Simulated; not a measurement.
# Ni2SrP2, r2SCAN: a self-consistent calculation at fixed positions

Program: an electronic-structure code (development build), plane waves with its own PAW datasets. The cell is a known structure type with other elements put in, at an estimated volume. It was generated, and needn't be a real material.

## Input

Lengths are in Å, energies in eV and positions fractional. Keys for the starting density, mixing and convergence are left out.

```yaml
crystal:
  lattice:
    - [0.0, 4.164784, 0.0]
    - [4.164784, 0.0, 0.0]
    - [2.082392, 2.082392, -5.031191]
  atoms:
    - { symbol: Ni, position: [0.75, 0.25, 0.5] }
    - { symbol: Ni, position: [0.25, 0.75, 0.5] }
    - { symbol: Sr, position: [0.0, 0.0, 0.0] }
    - { symbol: P, position: [0.375, 0.375, 0.25] }
    - { symbol: P, position: [0.625, 0.625, 0.75] }
kpoints:
  mp_grid: { grid: [5, 5, 4], shift: [0.0, 0.0, 0.5] }
magnetization:
  spin_polarized: false
scf:
  occupations: { method: fermi_dirac }
  lower_state_search: "off"
hamiltonian:
  pseudopotentials: { kind: paw }
  xc: r2scan
basis:
  ecutwfc: 500
```

## Result

- Free energy: -16767.6878 eV per cell, -3353.5376 eV per atom (its zero depends on the PAW datasets)
- Energy extrapolated to zero smearing: -16767.6339 eV per cell
- Valence electrons: 56
- k-points at the start of the run: 30
- Spin: not polarised

Electrons near each atom are the smooth valence density's integral over a sphere (radii in Å: Ni 1.38, Sr 1.40, P 1.39). The spheres may overlap, only waves up to 11 Å⁻¹ are summed, and the values aren't ionic charges.

| Atom | Electrons |
|---|---|
| Ni 1 | 17.66 |
| Ni 2 | 17.66 |
| Sr 3 | 8.10 |
| P 4 | 4.65 |
| P 5 | 4.65 |

Long-wave Fourier components of the smooth valence density, as its integral over the cell times exp(-iG·r), in electrons:

| h k l | d, Å | Re | Im |
|---|---|---|---|
| 0 0 1 | 5.031 | -25.1 | 0.00 |
| 0 1 0 | 3.848 | 2.16 | 0.00 |
| 0 1 1 | 3.848 | 2.16 | 0.00 |
| 1 0 0 | 3.848 | 2.16 | 0.00 |
| 1 0 1 | 3.848 | 2.16 | 0.00 |
| 1 1 1 | 2.945 | -19.2 | 0.00 |
| 1 -1 0 | 2.945 | -19.2 | 0.00 |
| 0 1 2 | 2.612 | 5.57 | 0.00 |
| 0 1 -1 | 2.612 | 5.58 | 0.00 |
| 1 0 2 | 2.612 | 5.57 | 0.00 |
| 1 0 -1 | 2.612 | 5.58 | 0.00 |
| 1 1 0 | 2.542 | 28.6 | 0.00 |
| 1 1 2 | 2.542 | 28.6 | 0.00 |
| 1 -1 1 | 2.542 | 28.6 | 0.00 |

This state isn't known to be the ground state.
